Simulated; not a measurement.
# ErCo2Si2, PBE +U: a self-consistent calculation at fixed positions

Program: an electronic-structure code (development build), plane waves with its own PAW datasets. The cell matches entry 2207083 of the Crystallography Open Database, at 1.013 times its volume per atom.

## Input

Lengths are in Å, energies in eV and positions fractional. Keys for the starting density, mixing and convergence are left out.

```yaml
crystal:
  lattice:
    - [-1.945262, 1.945262, 4.87269552]
    - [1.945262, -1.945262, 4.87269552]
    - [1.945262, 1.945262, -4.87269552]
  atoms:
    - { symbol: Er, position: [0.0, 0.0, 0.0], spin: 3.0 }
    - { symbol: Co, position: [0.75, 0.25, 0.5], spin: -3.0 }
    - { symbol: Co, position: [0.25, 0.75, 0.5], spin: 3.0 }
    - { symbol: Si, position: [0.3745, 0.3745, 0.0] }
    - { symbol: Si, position: [0.6255, 0.6255, 0.0] }
kpoints:
  mp_grid: { grid: [5, 5, 6], shift: [0.0, 0.0, 0.0] }
magnetization:
  spin_polarized: true
scf:
  occupations: { method: fermi_dirac }
hamiltonian:
  pseudopotentials: { kind: paw }
  xc: pbe
  hubbard:
    projectors: all-electron-ortho-atomic
    sites:
      - { species: Co, l: d, u_eff: 2.32 }
      - { species: Er, l: f, u_eff: 7.31 }
basis:
  ecutwfc: 420
```

## Result

- Free energy: -23610.9399 eV per cell, -4722.1880 eV per atom (its zero depends on the PAW datasets)
- Energy extrapolated to zero smearing: -23610.9020 eV per cell
- Valence electrons: 64
- k-points at the start of the run: 48
- Spin: collinear
- Total spin moment of the cell: about 3.1 μB

Electrons near each atom are the smooth valence density's integral over a sphere (radii in Å: Er 1.40, Co 1.39, Si 1.40). The spheres may overlap, only waves up to 11 Å⁻¹ are summed, and the values aren't ionic charges. The spin moments are the program's own, from other spheres that don't overlap.

| Atom | Electrons | Spin moment, μB |
|---|---|---|
| Er 1 | 19.88 | 3.03 |
| Co 2 | 17.13 | -0.42 |
| Co 3 | 17.13 | 0.42 |
| Si 4 | 3.83 | 0.00 |
| Si 5 | 3.83 | 0.00 |

Long-wave Fourier components of the smooth valence density, as its integral over the cell times exp(-iG·r), in electrons:

| h k l | d, Å | Re | Im |
|---|---|---|---|
| 1 1 -1 | 4.873 | -12.0 | 0.00 |
| 0 1 0 | 3.613 | 13.7 | 0.00 |
| 0 1 -1 | 3.613 | 13.7 | 0.00 |
| 1 0 0 | 3.613 | 13.7 | 0.00 |
| 1 0 -1 | 3.613 | 13.7 | 0.00 |
| 0 0 1 | 2.751 | -9.06 | 0.00 |
| 1 -1 0 | 2.751 | -9.07 | 0.00 |
| 1 2 -2 | 2.494 | 13.2 | 0.00 |
| 1 2 -1 | 2.494 | 13.2 | 0.00 |
| 2 1 -2 | 2.494 | 13.2 | 0.00 |
| 2 1 -1 | 2.494 | 13.2 | 0.00 |
| 2 2 -2 | 2.436 | 33.4 | 0.00 |
| 0 2 -1 | 2.396 | 34.1 | 0.00 |
| 1 1 0 | 2.396 | 34.1 | 0.00 |

This state isn't known to be the ground state. An open f shell has many self-consistent states, and a run often ends in a higher one.
